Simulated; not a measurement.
# Cu2O4Rb2, r2SCAN +U: a self-consistent calculation at fixed positions

Program: an electronic-structure code (development build), plane waves with its own PAW datasets. The cell matches entry 1527506 of the Crystallography Open Database, at 1.037 times its volume per atom.

## Input

Lengths are in Å, energies in eV and positions fractional. Keys for the starting density, mixing and convergence are left out.

```yaml
crystal:
  lattice:
    - [2.41925493, 6.08356575, 0.0]
    - [2.41925493, -6.08356575, 0.0]
    - [0.0, 0.0, -5.49646623]
  atoms:
    - { symbol: Cu, position: [0.0, 0.0, 0.75] }
    - { symbol: Cu, position: [0.0, 0.0, 0.25] }
    - { symbol: O, position: [0.104, 0.896, 0.0] }
    - { symbol: O, position: [0.896, 0.104, 0.5] }
    - { symbol: O, position: [0.896, 0.104, 0.0] }
    - { symbol: O, position: [0.104, 0.896, 0.5] }
    - { symbol: Rb, position: [0.308, 0.692, 0.75] }
    - { symbol: Rb, position: [0.692, 0.308, 0.25] }
kpoints:
  mp_grid: { grid: [4, 4, 4], shift: [0.0, 0.0, 0.0] }
magnetization:
  spin_polarized: true
scf:
  occupations: { method: fermi_dirac, width: 0.0355 }
hamiltonian:
  pseudopotentials: { kind: paw }
  xc: r2scan
  hubbard:
    projectors: all-electron-ortho-atomic
    sites: [{ species: Cu, l: d, u_eff: 1.27 }]
basis:
  ecutwfc: 500
```

## Result

- Free energy: -22090.6209 eV per cell, -2761.3276 eV per atom (its zero depends on the PAW datasets)
- Energy extrapolated to zero smearing: -22090.6209 eV per cell
- Valence electrons: 80
- k-points at the start of the run: 21
- Spin: collinear, with every site's spin moment under 0.01 μB

Electrons near each atom are the smooth valence density's integral over a sphere (radii in Å: Cu 1.40, O 0.95, Rb 1.40). The spheres may overlap, only waves up to 11 Å⁻¹ are summed, and the values aren't ionic charges.

| Atom | Electrons |
|---|---|
| Cu 1 | 19.58 |
| Cu 2 | 19.58 |
| O 3 | 5.61 |
| O 4 | 5.61 |
| O 5 | 5.61 |
| O 6 | 5.61 |
| Rb 7 | 7.48 |
| Rb 8 | 7.48 |

Long-wave Fourier components of the smooth valence density, as its integral over the cell times exp(-iG·r), in electrons:

| h k l | d, Å | Re | Im |
|---|---|---|---|
| 1 -1 0 | 6.084 | 30.2 | 0.00 |
| 0 1 0 | 4.496 | 45.8 | 0.00 |
| 1 0 0 | 4.496 | 45.8 | 0.00 |
| 1 -1 1 | 4.078 | -7.62 | 0.00 |
| 1 -1 -1 | 4.078 | 7.62 | 0.00 |
| 0 1 1 | 3.480 | -9.30 | 0.00 |
| 0 1 -1 | 3.480 | 9.30 | 0.00 |
| 1 0 1 | 3.480 | 9.30 | 0.00 |
| 1 0 -1 | 3.480 | -9.30 | 0.00 |
| 1 -2 0 | 3.108 | 29.9 | 0.00 |
| 2 -1 0 | 3.108 | 29.9 | 0.00 |
| 2 -2 0 | 3.042 | 13.9 | 0.00 |
| 0 0 2 | 2.748 | -18.0 | 0.00 |
| 1 -2 1 | 2.706 | -3.36 | 0.00 |

This state isn't known to be the ground state.
